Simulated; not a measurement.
# NdCu5Ir, r2SCAN: a self-consistent calculation at fixed positions

Program: an electronic-structure code (development build), plane waves with its own PAW datasets. The cell is a known structure type with other elements put in, at an estimated volume. It was generated, and needn't be a real material.

## Input

Lengths are in Å, energies in eV and positions fractional. Keys for the starting density, mixing and convergence are left out.

```yaml
crystal:
  lattice:
    - [4.09970738, 0.0, 0.0]
    - [0.0, 4.09970738, 0.0]
    - [0.0, 0.0, 6.40549541]
  atoms:
    - { symbol: Nd, position: [0.0, 0.0, 0.0] }
    - { symbol: Cu, position: [0.0, 0.5, 0.313] }
    - { symbol: Cu, position: [0.5, 0.0, 0.313] }
    - { symbol: Cu, position: [0.0, 0.5, 0.687] }
    - { symbol: Cu, position: [0.5, 0.0, 0.687] }
    - { symbol: Cu, position: [0.5, 0.5, 0.0] }
    - { symbol: Ir, position: [0.0, 0.0, 0.5] }
kpoints:
  mp_grid: { grid: [5, 5, 3], shift: [0.5, 0.5, 0.0] }
magnetization:
  spin_polarized: true
scf:
  occupations: { method: cold, width: 0.1118 }
hamiltonian:
  pseudopotentials: { kind: paw }
  xc: r2scan
basis:
  ecutwfc: 500
```

## Result

- Free energy: -52447.5494 eV per cell, -7492.5071 eV per atom (its zero depends on the PAW datasets)
- Energy extrapolated to zero smearing: -52447.5514 eV per cell
- Valence electrons: 126
- k-points at the start of the run: 38 (the crystal's symmetry wasn't imposed)
- Spin: collinear
- Total spin moment of the cell: about 3.1 μB

Electrons near each atom are the smooth valence density's integral over a sphere (radii in Å: Nd 1.40, Cu 1.40, Ir 1.40). The spheres may overlap, only waves up to 11 Å⁻¹ are summed, and the values aren't ionic charges. The spin moments are the program's own, from other spheres that don't overlap.

| Atom | Electrons | Spin moment, μB |
|---|---|---|
| Nd 1 | 11.52 | 3.06 |
| Cu 2 | 18.79 | -0.01 |
| Cu 3 | 18.79 | -0.01 |
| Cu 4 | 18.79 | -0.01 |
| Cu 5 | 18.79 | -0.01 |
| Cu 6 | 18.33 | 0.02 |
| Ir 7 | 16.44 | -0.08 |

Long-wave Fourier components of the smooth valence density, as its integral over the cell times exp(-iG·r), in electrons:

| h k l | d, Å | Re | Im |
|---|---|---|---|
| 0 0 1 | 6.405 | -13.2 | 0.00 |
| 0 1 0 | 4.100 | 5.29 | 0.00 |
| 1 0 0 | 4.100 | 5.28 | 0.00 |
| 0 1 1 | 3.453 | -19.1 | 0.00 |
| 0 1 -1 | 3.453 | -19.1 | 0.00 |
| 1 0 1 | 3.453 | -19.1 | 0.00 |
| 1 0 -1 | 3.453 | -19.1 | 0.00 |
| 0 0 2 | 3.203 | -9.57 | 0.00 |
| 1 1 0 | 2.899 | -27.0 | 0.00 |
| 1 -1 0 | 2.899 | -27.0 | 0.00 |
| 1 1 1 | 2.641 | 31.5 | 0.00 |
| 1 1 -1 | 2.641 | 31.5 | 0.00 |
| 1 -1 1 | 2.641 | 31.5 | 0.00 |
| 1 -1 -1 | 2.641 | 31.5 | 0.00 |

This state isn't known to be the ground state. An open f shell has many self-consistent states, and a run often ends in a higher one.
